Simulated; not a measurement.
# F11NaZr2Ag, PBE: a self-consistent calculation at fixed positions

Program: an electronic-structure code (development build), plane waves with its own PAW datasets. The cell is strained, with displaced atoms. It was generated, and needn't be a real material.

## Input

Lengths are in Å, energies in eV and positions fractional. Keys for the starting density, mixing and convergence are left out.

```yaml
crystal:
  lattice:
    - [7.860898, -0.098602, -0.048017]
    - [-0.732979, 5.556866, -0.064213]
    - [-2.166747, -1.880465, 5.074668]
  atoms:
    - { symbol: F, position: [0.3685, 0.712487, 0.618984] }
    - { symbol: F, position: [0.662046, 0.279942, 0.398947] }
    - { symbol: F, position: [0.006495, 0.331186, 0.330512] }
    - { symbol: F, position: [0.986753, 0.675568, 0.653695] }
    - { symbol: Na, position: [0.003086, 0.997099, 0.975995] }
    - { symbol: F, position: [0.484549, 0.490996, 0.982815] }
    - { symbol: F, position: [0.295382, 0.214557, 0.539075] }
    - { symbol: F, position: [0.685922, 0.791068, 0.494752] }
    - { symbol: Zr, position: [0.208261, 0.52399, 0.718692] }
    - { symbol: Zr, position: [0.779771, 0.49472, 0.29333] }
    - { symbol: F, position: [0.12504, 0.24406, 0.827885] }
    - { symbol: F, position: [0.878227, 0.745902, 0.143805] }
    - { symbol: F, position: [0.715463, 0.204306, 0.94983] }
    - { symbol: F, position: [0.265552, 0.773211, 0.017106] }
    - { symbol: Ag, position: [0.506911, 0.981577, 0.511969] }
kpoints:
  mp_grid: { grid: [3, 4, 4], shift: [0.0, 0.5, 0.0] }
magnetization:
  spin_polarized: false
scf:
  occupations: { method: fermi_dirac }
  lower_state_search: "off"
hamiltonian:
  pseudopotentials: { kind: paw }
  xc: pbe
basis:
  ecutwfc: 420
```

## Result

- Free energy: -26349.0781 eV per cell, -1756.6052 eV per atom (its zero depends on the PAW datasets)
- Energy extrapolated to zero smearing: -26349.0051 eV per cell
- Valence electrons: 129
- k-points at the start of the run: 24
- Spin: not polarised

Electrons near each atom are the smooth valence density's integral over a sphere (radii in Å: F 0.96, Na 1.40, Zr 1.40, Ag 1.40). The spheres may overlap, only waves up to 11 Å⁻¹ are summed, and the values aren't ionic charges.

| Atom | Electrons |
|---|---|
| F 1 | 6.80 |
| F 2 | 6.82 |
| F 3 | 6.79 |
| F 4 | 6.86 |
| Na 5 | 8.44 |
| F 6 | 6.71 |
| F 7 | 6.69 |
| F 8 | 6.76 |
| Zr 9 | 11.32 |
| Zr 10 | 10.81 |
| F 11 | 6.76 |
| F 12 | 6.71 |
| F 13 | 6.73 |
| F 14 | 6.87 |
| Ag 15 | 18.01 |

Long-wave Fourier components of the smooth valence density, as its integral over the cell times exp(-iG·r), in electrons:

| h k l | d, Å | Re | Im |
|---|---|---|---|
| 1 0 0 | 7.006 | -2.97 | 0.63 |
| 1 0 -1 | 5.335 | -6.44 | -1.02 |
| 0 1 0 | 5.167 | -3.10 | 2.76 |
| 0 0 1 | 5.037 | -15.4 | 6.78 |
| 1 -1 0 | 4.854 | -13.2 | 3.38 |
| 0 1 -1 | 4.523 | -1.61 | -3.55 |
| 1 1 -1 | 4.083 | 55.9 | 4.15 |
| 2 0 -1 | 3.737 | -11.4 | 0.91 |
| 1 1 0 | 3.696 | -7.53 | -0.05 |
| 1 -1 1 | 3.569 | 3.60 | -2.12 |
| 2 0 0 | 3.503 | 3.02 | -2.52 |
| 1 0 1 | 3.441 | 43.8 | -4.06 |
| 1 -1 -1 | 3.426 | 34.2 | -3.86 |
| 2 -1 0 | 3.368 | 36.2 | -6.98 |

This state isn't known to be the ground state.
